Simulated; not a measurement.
# Mn3ZnN, HSE06: a self-consistent calculation at fixed positions

Program: an electronic-structure code (development build), plane waves with its own PAW datasets. The cell is strained, with displaced atoms. It was generated, and needn't be a real material.

## Input

Lengths are in Å, energies in eV and positions fractional. Keys for the starting density, mixing and convergence are left out.

```yaml
crystal:
  lattice:
    - [4.053581, 0.074976, 0.071672]
    - [0.074976, 3.968979, 0.034135]
    - [0.071672, 0.034135, 4.0092]
  atoms:
    - { symbol: Mn, position: [0.992883, 0.515777, 0.422754], spin: 4.5 }
    - { symbol: Mn, position: [0.485557, 0.992957, 0.520575], spin: 4.5 }
    - { symbol: Mn, position: [0.503945, 0.483047, 0.984054], spin: 4.5 }
    - { symbol: Zn, position: [0.047187, 0.994297, 0.005485] }
    - { symbol: "N", position: [0.449584, 0.49122, 0.479328] }
kpoints:
  mp_grid: { grid: [2, 2, 2], shift: [0, 0, 0] }
magnetization:
  spin_polarized: true
scf:
  occupations: { method: methfessel_paxton, width: 0.0179 }
hamiltonian:
  pseudopotentials: { kind: paw }
  xc: hse06
basis:
  ecutwfc: 420
```

## Result

The hybrid ran on the mesh above. Its free energy and density were then corrected to a 5×5×5 mesh, by adding the change that a PBE run showed between the two meshes.

- Free energy: -15397.8335 eV per cell, -3079.5667 eV per atom (its zero depends on the PAW datasets)
- Valence electrons: 62
- k-points at the start of the run: 8
- Spin: collinear
- Total spin moment of the cell: about 3.6 μB

Electrons near each atom are the smooth valence density's integral over a sphere (radii in Å: Mn 1.40, Zn 1.40, N 1.02). The spheres may overlap, only waves up to 11 Å⁻¹ are summed, and the values aren't ionic charges. The spin moments are the program's own, from other spheres that don't overlap.

| Atom | Electrons | Spin moment, μB |
|---|---|---|
| Mn 1 | 14.69 | 3.44 |
| Mn 2 | 14.65 | 3.55 |
| Mn 3 | 14.61 | -3.48 |
| Zn 4 | 11.40 | -0.01 |
| N 5 | 5.14 | 0.01 |

Long-wave Fourier components of the smooth valence density, as its integral over the cell times exp(-iG·r), in electrons:

| h k l | d, Å | Re | Im |
|---|---|---|---|
| 1 0 0 | 4.050 | -6.48 | -4.38 |
| 0 0 1 | 4.007 | -4.85 | -3.70 |
| 0 1 0 | 3.966 | -6.11 | 0.57 |
| 1 0 1 | 2.900 | 2.10 | -7.54 |
| 1 1 0 | 2.888 | 1.01 | -0.88 |
| 0 1 1 | 2.842 | 0.89 | 3.19 |
| 1 0 -1 | 2.800 | 1.86 | 6.16 |
| 0 1 -1 | 2.796 | -0.13 | -6.91 |
| 1 -1 0 | 2.783 | 0.87 | -4.97 |
| 1 1 1 | 2.385 | 30.1 | 1.87 |
| 1 1 -1 | 2.303 | 28.5 | -4.55 |
| 1 -1 1 | 2.299 | 28.2 | 0.50 |
| 1 -1 -1 | 2.272 | 28.7 | -5.70 |
| 2 0 0 | 2.025 | 29.8 | -0.67 |

This state isn't known to be the ground state.
